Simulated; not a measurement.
# Fe2Br4, a composed functional: a self-consistent calculation at fixed positions

Program: an electronic-structure code (development build), plane waves with its own PAW datasets. The cell is strained, with displaced atoms. It was generated, and needn't be a real material.

## Input

Lengths are in Å, energies in eV and positions fractional. Keys for the starting density, mixing and convergence are left out.

```yaml
crystal:
  lattice:
    - [5.591166, 3.23123, -0.148956]
    - [-1.887451, 3.272329, 0.067395]
    - [3.560847, 0.0048, 5.934164]
  atoms:
    - { symbol: Fe, position: [0.000991, 0.004573, 0.001467] }
    - { symbol: Fe, position: [0.489783, 0.502993, 0.012319] }
    - { symbol: Br, position: [0.074614, 0.560297, 0.229264] }
    - { symbol: Br, position: [0.54157, 0.11567, 0.260142] }
    - { symbol: Br, position: [0.466922, 0.806877, 0.736607] }
    - { symbol: Br, position: [0.949651, 0.403834, 0.783912] }
kpoints:
  mp_grid: { grid: [3, 5, 3], shift: [0.0, 0.0, 0.0] }
magnetization:
  spin_polarized: false
scf:
  occupations: { method: fermi_dirac, width: 0.0393 }
  lower_state_search: "off"
hamiltonian:
  pseudopotentials: { kind: paw }
  xc: { exchange: r2scan, correlation: pbe }
basis:
  ecutwfc: 500
```

## Result

- Free energy: -20141.8971 eV per cell, -3356.9829 eV per atom (its zero depends on the PAW datasets)
- Energy extrapolated to zero smearing: -20141.8971 eV per cell
- Valence electrons: 60
- k-points at the start of the run: 23
- Spin: not polarised

Electrons near each atom are the smooth valence density's integral over a sphere (radii in Å: Fe 1.40, Br 1.40). The spheres may overlap, only waves up to 11 Å⁻¹ are summed, and the values aren't ionic charges.

| Atom | Electrons |
|---|---|
| Fe 1 | 15.25 |
| Fe 2 | 15.23 |
| Br 3 | 6.18 |
| Br 4 | 6.10 |
| Br 5 | 6.10 |
| Br 6 | 6.16 |

Long-wave Fourier components of the smooth valence density, as the integral over the cell of the density times exp(-iG·r), in electrons:

| h k l | d, Å | Re | Im |
|---|---|---|---|
| 0 0 1 | 6.035 | 29.9 | -1.32 |
| 1 0 0 | 5.804 | -0.56 | -1.51 |
| 1 0 1 | 5.583 | 0.94 | 0.18 |
| 0 1 0 | 3.641 | -2.51 | 0.17 |
| 0 1 -1 | 3.567 | 1.16 | -0.31 |
| 1 0 -1 | 3.487 | 2.82 | -1.78 |
| 1 0 2 | 3.345 | -0.30 | 1.86 |
| 1 1 0 | 3.262 | 17.3 | -0.55 |
| 1 -1 1 | 3.256 | 18.1 | 1.69 |
| 2 0 1 | 3.226 | 16.6 | 1.22 |
| 0 0 2 | 3.017 | 11.7 | -1.68 |
| 1 -1 0 | 2.933 | 13.2 | 3.40 |
| 2 0 0 | 2.902 | 30.7 | 0.50 |
| 1 1 1 | 2.879 | 30.5 | 0.23 |

This state isn't known to be the ground state. Spin polarisation was switched off, and a magnetic state may lie much lower.
